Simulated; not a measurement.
# V2Tl2Br6Cl, PBE with spin-orbit coupling: a self-consistent calculation at fixed positions

Program: an electronic-structure code (development build), plane waves with its own PAW datasets. The cell is a crystal's, with a point defect. It was generated, and needn't be a real material.

## Input

Lengths are in Å, energies in eV and positions fractional. Keys for the starting density, mixing and convergence are left out.

```yaml
crystal:
  lattice:
    - [7.524065, 0.024906, 0.22351]
    - [-3.740463, 6.237356, -0.069457]
    - [0.189477, 0.041405, 6.038731]
  atoms:
    - { symbol: V, position: [0.996982, 0.003283, 0.996125] }
    - { symbol: V, position: [0.996653, 0.001678, 0.503724] }
    - { symbol: Tl, position: [0.323475, 0.6552, 0.74573] }
    - { symbol: Tl, position: [0.666985, 0.335202, 0.24372] }
    - { symbol: Br, position: [0.16722, 0.327422, 0.25696] }
    - { symbol: Br, position: [0.829791, 0.159082, 0.755796] }
    - { symbol: Br, position: [0.661633, 0.835233, 0.253099] }
    - { symbol: Br, position: [0.826286, 0.658183, 0.745907] }
    - { symbol: Br, position: [0.176369, 0.833555, 0.24673] }
    - { symbol: Br, position: [0.333762, 0.164281, 0.738887] }
    - { symbol: Cl, position: [0.537031, 0.034634, 0.984038] }
kpoints:
  mp_grid: { grid: [3, 3, 3], shift: [0.5, 0.0, 0.0] }
magnetization:
  noncollinear: true
  spin_orbit: true
scf:
  occupations: { method: gaussian, width: 0.1168 }
hamiltonian:
  pseudopotentials: { kind: paw_fr }
  xc: pbe
basis:
  ecutwfc: 420
```

## Result

- Free energy: -46568.6062 eV per cell, -4233.5097 eV per atom (its zero depends on the PAW datasets)
- Energy extrapolated to zero smearing: -46568.5331 eV per cell
- Valence electrons: 101
- k-points at the start of the run: 14
- Spin: spinor wavefunctions, with every site's spin moment under 0.01 μB

Electrons near each atom are the smooth valence density's integral over a sphere (radii in Å: V 1.40, Tl 1.40, Br 1.40, Cl 1.28). The spheres may overlap, only waves up to 11 Å⁻¹ are summed, and the values aren't ionic charges.

| Atom | Electrons |
|---|---|
| V 1 | 11.96 |
| V 2 | 12.01 |
| Tl 3 | 11.12 |
| Tl 4 | 11.22 |
| Br 5 | 6.13 |
| Br 6 | 6.26 |
| Br 7 | 6.12 |
| Br 8 | 6.10 |
| Br 9 | 6.09 |
| Br 10 | 6.12 |
| Cl 11 | 6.49 |

Long-wave Fourier components of the smooth valence density, as its integral over the cell times exp(-iG·r), in electrons:

| h k l | d, Å | Re | Im |
|---|---|---|---|
| 1 0 0 | 6.457 | 11.8 | 1.46 |
| 1 -1 0 | 6.422 | 11.7 | 1.00 |
| 0 1 0 | 6.249 | 23.0 | -2.09 |
| 0 0 1 | 6.030 | 5.36 | 1.05 |
| 1 0 1 | 4.543 | 3.17 | 2.67 |
| 1 -1 1 | 4.499 | -13.9 | 0.14 |
| 0 1 1 | 4.369 | -2.69 | -1.13 |
| 0 1 -1 | 4.311 | 12.7 | -1.79 |
| 1 -1 -1 | 4.300 | 2.53 | -0.48 |
| 1 0 -1 | 4.282 | -12.7 | 1.34 |
| 2 -1 0 | 3.757 | 32.3 | 0.77 |
| 1 1 0 | 3.653 | 23.3 | 2.30 |
| 1 -2 0 | 3.634 | 23.0 | 0.79 |
| 2 -1 1 | 3.280 | 3.31 | -0.08 |

A later search on this cell and these settings reached a state 152 meV per atom lower, so the state above isn't the ground state.
